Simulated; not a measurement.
# N2Ti2I2, HSE06: a self-consistent calculation at fixed positions

Program: an electronic-structure code (development build), plane waves with its own PAW datasets. The cell matches entry 1537488 of the Crystallography Open Database, at 0.980 times its volume per atom.

## Input

Lengths are in Å, energies in eV and positions fractional. Keys for the starting density, mixing and convergence are left out.

```yaml
crystal:
  lattice:
    - [3.914511, 0.0, 0.0]
    - [0.0, 3.491374, 0.0]
    - [0.0, 0.0, 8.89481]
  atoms:
    - { symbol: "N", position: [0.0, 0.0, 0.97], spin: 0.0 }
    - { symbol: "N", position: [0.5, 0.5, 0.03], spin: 0.0 }
    - { symbol: Ti, position: [0.0, 0.5, 0.08], spin: 1.0 }
    - { symbol: Ti, position: [0.5, 0.0, 0.92], spin: 1.0 }
    - { symbol: I, position: [0.0, 0.0, 0.315], spin: 0.0 }
    - { symbol: I, position: [0.5, 0.5, 0.685], spin: 0.0 }
kpoints:
  mp_grid: { grid: [3, 3, 1], shift: [0, 0, 0] }
magnetization:
  spin_polarized: true
scf:
  occupations: { method: fermi_dirac }
hamiltonian:
  pseudopotentials: { kind: paw }
  xc: hse06
basis:
  ecutwfc: 420
```

## Result

The hybrid ran on the mesh above. Its free energy and density were then corrected to a 5×5×2 mesh, by adding the change that a PBE run showed between the two meshes.

- Free energy: -20808.3602 eV per cell, -3468.0600 eV per atom (its zero depends on the PAW datasets)
- Valence electrons: 68
- k-points at the start of the run: 4
- Spin: collinear, with every site's spin moment under 0.01 μB

Electrons near each atom are the smooth valence density's integral over a sphere (radii in Å: N 1.02, Ti 1.40, I 1.40). The spheres may overlap, only waves up to 11 Å⁻¹ are summed, and the values aren't ionic charges.

| Atom | Electrons |
|---|---|
| N 1 | 5.07 |
| N 2 | 5.07 |
| Ti 3 | 11.54 |
| Ti 4 | 11.54 |
| I 5 | 15.21 |
| I 6 | 15.21 |

Long-wave Fourier components of the smooth valence density, as its integral over the cell times exp(-iG·r), in electrons:

| h k l | d, Å | Re | Im |
|---|---|---|---|
| 0 0 1 | 8.895 | 16.3 | 0.00 |
| 0 0 2 | 4.447 | -0.31 | 0.00 |
| 1 0 1 | 3.583 | 0.00 | -27.6 |
| 1 0 -1 | 3.583 | 0.00 | 27.6 |
| 0 1 1 | 3.250 | 0.00 | -11.2 |
| 0 1 -1 | 3.250 | 0.00 | 11.2 |
| 0 0 3 | 2.965 | 25.6 | 0.00 |
| 1 0 2 | 2.938 | 0.00 | 5.02 |
| 1 0 -2 | 2.938 | 0.00 | -5.02 |
| 0 1 2 | 2.746 | 0.00 | 27.2 |
| 0 1 -2 | 2.746 | 0.00 | -27.2 |
| 1 1 0 | 2.606 | 11.2 | 0.00 |
| 1 -1 0 | 2.606 | 11.2 | 0.00 |
| 1 1 1 | 2.501 | -11.6 | 0.00 |

This state isn't known to be the ground state. A hybrid can settle in a wrong state on a partly filled d or f shell, so these values are doubtful.
